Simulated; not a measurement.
# Ni2Cr4O8, a composed functional: a self-consistent calculation at fixed positions

Program: an electronic-structure code (development build), plane waves with its own PAW datasets. The cell matches entry 1011030 of the Crystallography Open Database, at 1.031 times its volume per atom.

## Input

Lengths are in Å, energies in eV and positions fractional. Keys for the starting density, mixing and convergence are left out.

```yaml
crystal:
  lattice:
    - [0.0, 4.19234007, 4.19234007]
    - [4.19234007, 0.0, 4.19234007]
    - [4.19234007, 4.19234007, 0.0]
  atoms:
    - { symbol: Ni, position: [0.0, 0.0, 0.0] }
    - { symbol: Ni, position: [0.25, 0.25, 0.25] }
    - { symbol: Cr, position: [0.625, 0.625, 0.625] }
    - { symbol: Cr, position: [0.125, 0.625, 0.625] }
    - { symbol: Cr, position: [0.625, 0.625, 0.125] }
    - { symbol: Cr, position: [0.625, 0.125, 0.625] }
    - { symbol: O, position: [0.375, 0.375, 0.375] }
    - { symbol: O, position: [0.375, 0.875, 0.875] }
    - { symbol: O, position: [0.375, 0.375, 0.875] }
    - { symbol: O, position: [0.875, 0.375, 0.875] }
    - { symbol: O, position: [0.875, 0.375, 0.375] }
    - { symbol: O, position: [0.875, 0.875, 0.875] }
    - { symbol: O, position: [0.375, 0.875, 0.375] }
    - { symbol: O, position: [0.875, 0.875, 0.375] }
kpoints:
  mp_grid: { grid: [4, 4, 4], shift: [0.0, 0.0, 0.0] }
magnetization:
  spin_polarized: false
scf:
  occupations: { method: fermi_dirac }
  lower_state_search: "off"
hamiltonian:
  pseudopotentials: { kind: paw }
  xc: { exchange: b88, correlation: pbe }
basis:
  ecutwfc: 420
```

## Result

- Free energy: -29777.8929 eV per cell, -2126.9924 eV per atom (its zero depends on the PAW datasets)
- Energy extrapolated to zero smearing: -29777.6477 eV per cell
- Valence electrons: 140
- k-points at the start of the run: 8
- Spin: not polarised

Electrons near each atom are the smooth valence density's integral over a sphere (radii in Å: Ni 1.38, Cr 1.40, O 0.95). The spheres may overlap, only waves up to 11 Å⁻¹ are summed, and the values aren't ionic charges.

| Atom | Electrons |
|---|---|
| Ni 1 | 18.76 |
| Ni 2 | 18.76 |
| Cr 3 | 13.51 |
| Cr 4 | 13.51 |
| Cr 5 | 13.51 |
| Cr 6 | 13.51 |
| O 7 | 5.66 |
| O 8 | 5.66 |
| O 9 | 5.66 |
| O 10 | 5.66 |
| O 11 | 5.66 |
| O 12 | 5.66 |
| O 13 | 5.66 |
| O 14 | 5.66 |

Long-wave Fourier components of the smooth valence density, as its integral over the cell times exp(-iG·r), in electrons:

| h k l | d, Å | Re | Im |
|---|---|---|---|
| 0 0 1 | 4.841 | -0.59 | 0.59 |
| 0 1 0 | 4.841 | -0.59 | 0.59 |
| 1 0 0 | 4.841 | -0.59 | 0.59 |
| 1 1 1 | 4.841 | -0.59 | -0.59 |
| 0 1 -1 | 2.964 | 26.8 | 0.00 |
| 1 0 -1 | 2.964 | 26.8 | 0.00 |
| 1 1 2 | 2.964 | 26.8 | 0.00 |
| 1 2 1 | 2.964 | 26.8 | 0.00 |
| 1 -1 0 | 2.964 | 26.8 | 0.00 |
| 2 1 1 | 2.964 | 26.8 | 0.00 |
| 0 1 2 | 2.528 | 23.9 | 23.9 |
| 0 2 1 | 2.528 | 23.9 | 23.9 |
| 1 0 2 | 2.528 | 23.9 | 23.9 |
| 1 1 -1 | 2.528 | 23.9 | -23.9 |

This state isn't known to be the ground state.
